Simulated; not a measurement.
# Al2SbSe4, r2SCAN: a self-consistent calculation at fixed positions

Program: an electronic-structure code (development build), plane waves with its own PAW datasets. The cell is a crystal's, with a point defect. It was generated, and needn't be a real material.

## Input

Lengths are in Å, energies in eV and positions fractional. Keys for the starting density, mixing and convergence are left out.

```yaml
crystal:
  lattice:
    - [0.001937, 5.815087, 0.021298]
    - [5.797416, 0.001937, -0.010782]
    - [2.90982, 2.888475, -5.565918]
  atoms:
    - { symbol: Al, position: [0.754202, 0.258279, 0.542842] }
    - { symbol: Sb, position: [0.03894, 0.089503, 0.978713] }
    - { symbol: Se, position: [0.47677, 0.413725, 0.655297] }
    - { symbol: Se, position: [0.61547, 0.137195, 0.22918] }
    - { symbol: Se, position: [0.866848, 0.896432, 0.712487] }
    - { symbol: Se, position: [0.107297, 0.598568, 0.290769] }
    - { symbol: Al, position: [0.496003, 0.498773, 0.014621] }
kpoints:
  mp_grid: { grid: [4, 4, 3], shift: [0.0, 0.0, 0.0] }
magnetization:
  spin_polarized: false
scf:
  occupations: { method: fermi_dirac, width: 0.1369 }
  lower_state_search: "off"
hamiltonian:
  pseudopotentials: { kind: paw }
  xc: r2scan
total_charge: 1
basis:
  ecutwfc: 500
```

## Result

- Free energy: -29499.7905 eV per cell, -4214.2558 eV per atom (its zero depends on the PAW datasets)
- Energy extrapolated to zero smearing: -29499.7675 eV per cell
- Valence electrons: 84
- k-points at the start of the run: 26
- Spin: not polarised

Electrons near each atom are the smooth valence density's integral over a sphere (radii in Å: Al 1.40, Sb 1.40, Se 1.40). The spheres may overlap, only waves up to 11 Å⁻¹ are summed, and the values aren't ionic charges.

| Atom | Electrons |
|---|---|
| Al 1 | 3.18 |
| Sb 2 | 12.90 |
| Se 3 | 15.39 |
| Se 4 | 15.12 |
| Se 5 | 15.08 |
| Se 6 | 15.04 |
| Al 7 | 1.89 |

Long-wave Fourier components of the smooth valence density, as its integral over the cell times exp(-iG·r), in electrons:

| h k l | d, Å | Re | Im |
|---|---|---|---|
| 0 0 1 | 5.571 | -0.80 | -0.30 |
| 1 0 0 | 5.171 | 6.13 | 7.46 |
| 0 1 1 | 5.151 | 13.2 | -1.78 |
| 1 0 1 | 5.140 | 3.71 | -3.11 |
| 0 1 0 | 5.135 | 5.39 | -9.13 |
| 1 1 1 | 4.107 | 8.88 | -2.90 |
| 1 -1 0 | 4.104 | 9.00 | -0.38 |
| 1 -1 -1 | 3.317 | 2.50 | -39.0 |
| 1 1 0 | 3.310 | 14.8 | 34.8 |
| 1 1 2 | 3.302 | 17.3 | -49.7 |
| 1 -1 1 | 3.292 | 3.14 | 47.9 |
| 1 0 -1 | 3.140 | 15.5 | 0.05 |
| 0 1 2 | 3.133 | -3.28 | -5.69 |
| 0 1 -1 | 3.122 | 16.9 | -8.91 |

This state isn't known to be the ground state.
